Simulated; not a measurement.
# Ag5Cd5, r2SCAN: a self-consistent calculation at fixed positions

Program: an electronic-structure code (development build), plane waves with its own PAW datasets. The cell is a slab in vacuum. It was generated, and needn't be a real material.

## Input

Lengths are in Å, energies in eV and positions fractional. Keys for the starting density, mixing and convergence are left out.

```yaml
crystal:
  lattice:
    - [3.350753, 0.0, 0.0]
    - [0.083118, -3.321634, 0.0]
    - [0.0, 0.0, 25.296612]
  atoms:
    - { symbol: Ag, position: [0.05578, 0.027293, 0.09906] }
    - { symbol: Ag, position: [0.001931, 0.990428, 0.237885] }
    - { symbol: Ag, position: [0.081008, 0.00621, 0.368769] }
    - { symbol: Ag, position: [0.045496, 0.060119, 0.493232] }
    - { symbol: Ag, position: [0.059613, 0.998503, 0.6243] }
    - { symbol: Cd, position: [0.50046, 0.504849, 0.032258] }
    - { symbol: Cd, position: [0.512615, 0.506707, 0.166953] }
    - { symbol: Cd, position: [0.569909, 0.455844, 0.294528] }
    - { symbol: Cd, position: [0.47591, 0.608527, 0.424953] }
    - { symbol: Cd, position: [0.50972, 0.516602, 0.558405] }
kpoints:
  mp_grid: { grid: [5, 5, 1], shift: [0.5, 0.0, 0.0] }
magnetization:
  spin_polarized: false
scf:
  occupations: { method: fermi_dirac }
  lower_state_search: "off"
hamiltonian:
  pseudopotentials: { kind: paw }
  xc: r2scan
basis:
  ecutwfc: 500
```

## Result

- Free energy: -79358.7197 eV per cell, -7935.8720 eV per atom (its zero depends on the PAW datasets)
- Energy extrapolated to zero smearing: -79358.6729 eV per cell
- Valence electrons: 195
- k-points at the start of the run: 13
- Spin: not polarised

Electrons near each atom are the smooth valence density's integral over a sphere (radii in Å: Ag 1.40, Cd 1.40). The spheres may overlap, only waves up to 11 Å⁻¹ are summed, and the values aren't ionic charges.

| Atom | Electrons |
|---|---|
| Ag 1 | 18.09 |
| Ag 2 | 18.17 |
| Ag 3 | 18.25 |
| Ag 4 | 18.12 |
| Ag 5 | 17.95 |
| Cd 6 | 18.65 |
| Cd 7 | 18.75 |
| Cd 8 | 18.85 |
| Cd 9 | 18.98 |
| Cd 10 | 18.79 |

Long-wave Fourier components of the smooth valence density, as its integral over the cell times exp(-iG·r), in electrons:

| h k l | d, Å | Re | Im |
|---|---|---|---|
| 0 0 1 | 25.297 | -40.7 | -73.4 |
| 0 0 2 | 12.648 | 22.3 | -30.3 |
| 0 0 3 | 8.432 | -1.32 | -0.12 |
| 0 0 4 | 6.324 | -6.84 | -19.8 |
| 0 0 5 | 5.059 | 12.2 | -15.0 |
| 0 0 6 | 4.216 | -9.90 | -1.24 |
| 0 0 7 | 3.614 | 3.11 | -5.22 |
| 1 0 0 | 3.350 | -6.44 | -14.3 |
| 0 1 0 | 3.322 | -1.33 | 0.76 |
| 1 0 1 | 3.321 | -8.94 | 15.8 |
| 1 0 -1 | 3.321 | -11.2 | 0.32 |
| 0 1 1 | 3.293 | -14.3 | 2.05 |
| 0 1 -1 | 3.293 | -12.7 | -10.4 |
| 1 0 2 | 3.238 | -13.2 | -15.3 |

This state isn't known to be the ground state.
